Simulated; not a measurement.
# Si4Ta4Rh4, a composed functional: a self-consistent calculation at fixed positions

Program: an electronic-structure code (development build), plane waves with its own PAW datasets. The cell is strained, with displaced atoms. It was generated, and needn't be a real material.

## Input

Lengths are in Å, energies in eV and positions fractional. Keys for the starting density, mixing and convergence are left out.

```yaml
crystal:
  lattice:
    - [6.397843, -0.04981, 0.095849]
    - [-0.029318, 3.726073, -0.023075]
    - [0.109882, -0.044943, 7.245765]
  atoms:
    - { symbol: Si, position: [0.791749, 0.240613, 0.638299] }
    - { symbol: Si, position: [0.710536, 0.734614, 0.129985] }
    - { symbol: Si, position: [0.280616, 0.205123, 0.87294] }
    - { symbol: Si, position: [0.221856, 0.732877, 0.353371] }
    - { symbol: Ta, position: [0.023424, 0.252714, 0.174998] }
    - { symbol: Ta, position: [0.475637, 0.767438, 0.677053] }
    - { symbol: Ta, position: [0.521162, 0.234032, 0.365622] }
    - { symbol: Ta, position: [0.975639, 0.727525, 0.820031] }
    - { symbol: Rh, position: [0.163446, 0.222375, 0.559798] }
    - { symbol: Rh, position: [0.336497, 0.744937, 0.05852] }
    - { symbol: Rh, position: [0.641653, 0.265689, 0.936087] }
    - { symbol: Rh, position: [0.837203, 0.777703, 0.421987] }
kpoints:
  mp_grid: { grid: [3, 5, 3], shift: [0.5, 0.0, 0.5] }
magnetization:
  spin_polarized: false
scf:
  occupations: { method: fermi_dirac }
  lower_state_search: "off"
hamiltonian:
  pseudopotentials: { kind: paw }
  xc: { exchange: r2scan, correlation: pbesol }
basis:
  ecutwfc: 500
```

## Result

- Free energy: -68091.7710 eV per cell, -5674.3142 eV per atom (its zero depends on the PAW datasets)
- Energy extrapolated to zero smearing: -68091.6978 eV per cell
- Valence electrons: 136
- k-points at the start of the run: 23
- Spin: not polarised

Electrons near each atom are the smooth valence density's integral over a sphere (radii in Å: Si 1.40, Ta 1.40, Rh 1.40). The spheres may overlap, only waves up to 11 Å⁻¹ are summed, and the values aren't ionic charges.

| Atom | Electrons |
|---|---|
| Si 1 | 4.26 |
| Si 2 | 4.17 |
| Si 3 | 4.39 |
| Si 4 | 4.30 |
| Ta 5 | 11.20 |
| Ta 6 | 11.28 |
| Ta 7 | 11.26 |
| Ta 8 | 11.20 |
| Rh 9 | 16.81 |
| Rh 10 | 16.89 |
| Rh 11 | 16.81 |
| Rh 12 | 16.81 |

Long-wave Fourier components of the smooth valence density, as the integral over the cell of the density times exp(-iG·r), in electrons:

| h k l | d, Å | Re | Im |
|---|---|---|---|
| 0 0 1 | 7.243 | -1.51 | 0.60 |
| 1 0 0 | 6.395 | -1.69 | -1.49 |
| 1 0 1 | 4.867 | -9.54 | -3.61 |
| 1 0 -1 | 4.724 | -11.2 | 1.77 |
| 0 1 0 | 3.725 | 3.41 | 0.04 |
| 0 0 2 | 3.622 | 17.2 | 3.69 |
| 0 1 -1 | 3.329 | -3.77 | 2.79 |
| 0 1 1 | 3.297 | -8.57 | 1.61 |
| 1 -1 0 | 3.241 | 0.93 | -2.08 |
| 1 1 0 | 3.198 | -0.38 | 0.02 |
| 2 0 0 | 3.197 | 4.11 | -0.58 |
| 1 0 2 | 3.193 | -31.2 | -4.23 |
| 1 0 -2 | 3.111 | 20.3 | -0.23 |
| 1 -1 1 | 2.987 | -25.3 | -2.45 |

This state isn't known to be the ground state.
